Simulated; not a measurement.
# Br3CsGe, a composed functional: a self-consistent calculation at fixed positions

Program: an electronic-structure code (development build), plane waves with its own PAW datasets. The cell is a known structure type with other elements put in, at an estimated volume. It was generated, and needn't be a real material.

## Input

Lengths are in Å, energies in eV and positions fractional. Keys for the starting density, mixing and convergence are left out.

```yaml
crystal:
  lattice:
    - [3.939208, 2.274299, 3.33359]
    - [-3.939208, 2.274299, 3.33359]
    - [0.0, -4.548607, 3.33359]
  atoms:
    - { symbol: Br, position: [0.50693, 0.99874, 0.50693] }
    - { symbol: Br, position: [0.50693, 0.50693, 0.99874] }
    - { symbol: Br, position: [0.99874, 0.50693, 0.50693] }
    - { symbol: Cs, position: [0.01, 0.01, 0.01] }
    - { symbol: Ge, position: [0.53943, 0.53943, 0.53943] }
kpoints:
  mp_grid: { grid: [3, 3, 3], shift: [0.5, 0.5, 0.5] }
magnetization:
  spin_polarized: false
scf:
  occupations: { method: fermi_dirac }
  lower_state_search: "off"
hamiltonian:
  pseudopotentials: { kind: paw }
  xc: { exchange: r2scan, correlation: pbe }
basis:
  ecutwfc: 500
```

## Result

- Free energy: -18371.1243 eV per cell, -3674.2249 eV per atom (its zero depends on the PAW datasets)
- Energy extrapolated to zero smearing: -18371.1242 eV per cell
- Valence electrons: 44
- k-points at the start of the run: 6
- Spin: not polarised

Electrons near each atom are the smooth valence density's integral over a sphere (radii in Å: Br 1.40, Cs 1.40, Ge 1.40). The spheres may overlap, only waves up to 11 Å⁻¹ are summed, and the values aren't ionic charges.

| Atom | Electrons |
|---|---|
| Br 1 | 6.14 |
| Br 2 | 6.14 |
| Br 3 | 6.14 |
| Cs 4 | 6.68 |
| Ge 5 | 12.47 |

Long-wave Fourier components of the smooth valence density, as its integral over the cell times exp(-iG·r), in electrons:

| h k l | d, Å | Re | Im |
|---|---|---|---|
| 0 0 1 | 5.636 | -11.0 | 3.09 |
| 0 1 0 | 5.636 | -11.0 | 3.09 |
| 1 0 0 | 5.636 | -11.0 | 3.09 |
| 0 1 1 | 4.033 | 9.88 | -5.83 |
| 1 0 1 | 4.033 | 9.88 | -5.83 |
| 1 1 0 | 4.033 | 9.88 | -5.83 |
| 1 -1 0 | 3.939 | 11.1 | 0.00 |
| 0 1 -1 | 3.939 | 11.1 | 0.00 |
| 1 0 -1 | 3.939 | 11.1 | 0.00 |
| 1 1 1 | 3.334 | 6.39 | 5.30 |
| 1 1 -1 | 3.229 | 3.60 | 1.95 |
| 1 -1 1 | 3.229 | 3.60 | 1.95 |
| 1 -1 -1 | 3.229 | 3.60 | -1.95 |
| 0 0 2 | 2.818 | 18.3 | -5.03 |

This state isn't known to be the ground state.
